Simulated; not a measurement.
# Pd2B2Pr, a composed functional: a self-consistent calculation at fixed positions

Program: an electronic-structure code (development build), plane waves with its own PAW datasets. The cell is a known structure type with other elements put in, at an estimated volume. It was generated, and needn't be a real material.

## Input

Lengths are in Å, energies in eV and positions fractional. Keys for the starting density, mixing and convergence are left out.

```yaml
crystal:
  lattice:
    - [0.0, 3.867686, 0.0]
    - [3.867686, 0.0, 0.0]
    - [1.933843, 1.933843, -4.527118]
  atoms:
    - { symbol: Pd, position: [0.75, 0.25, 0.5] }
    - { symbol: Pd, position: [0.25, 0.75, 0.5] }
    - { symbol: B, position: [0.375, 0.375, 0.25] }
    - { symbol: B, position: [0.625, 0.625, 0.75] }
    - { symbol: Pr, position: [0.0, 0.0, 0.0] }
kpoints:
  mp_grid: { grid: [3, 3, 3], shift: [0, 0, 0] }
magnetization:
  spin_polarized: false
scf:
  occupations: { method: gaussian, width: 0.1299 }
hamiltonian:
  pseudopotentials: { kind: paw }
  xc:
    exchange: pbe
    correlation: pbe
    exx: { coeff: 0.144, omega: 0.329 }
basis:
  ecutwfc: 420
```

## Result

The hybrid ran on the mesh above. Its free energy and density were then corrected to a 5×5×4 mesh, by adding the change that a PBE run showed between the two meshes.

- Free energy: -21196.4151 eV per cell, -4239.2830 eV per atom (its zero depends on the PAW datasets)
- Valence electrons: 55
- k-points at the start of the run: 6
- Spin: not polarised

Electrons near each atom are the smooth valence density's integral over a sphere (radii in Å: Pd 1.40, B 1.15, Pr 1.40). The spheres may overlap, only waves up to 11 Å⁻¹ are summed, and the values aren't ionic charges.

| Atom | Electrons |
|---|---|
| Pd 1 | 17.78 |
| Pd 2 | 17.78 |
| B 3 | 2.73 |
| B 4 | 2.73 |
| Pr 5 | 10.49 |

Long-wave Fourier components of the smooth valence density, as its integral over the cell times exp(-iG·r), in electrons:

| h k l | d, Å | Re | Im |
|---|---|---|---|
| 0 0 1 | 4.527 | -20.7 | 0.00 |
| 0 1 0 | 3.557 | 4.49 | 0.00 |
| 0 1 1 | 3.557 | 4.49 | 0.00 |
| 1 0 0 | 3.557 | 4.49 | 0.00 |
| 1 0 1 | 3.557 | 4.49 | 0.00 |
| 1 1 1 | 2.735 | -14.5 | 0.00 |
| 1 -1 0 | 2.735 | -14.5 | 0.00 |
| 0 1 -1 | 2.379 | 4.82 | 0.00 |
| 1 0 -1 | 2.379 | 4.82 | 0.00 |
| 0 1 2 | 2.379 | 4.82 | 0.00 |
| 1 0 2 | 2.379 | 4.82 | 0.00 |
| 1 1 0 | 2.341 | 21.7 | 0.00 |
| 1 1 2 | 2.341 | 21.7 | 0.00 |
| 1 -1 1 | 2.341 | 21.7 | 0.00 |

A later search on this cell and these settings reached a state 40 meV per atom lower, so the state above isn't the ground state.
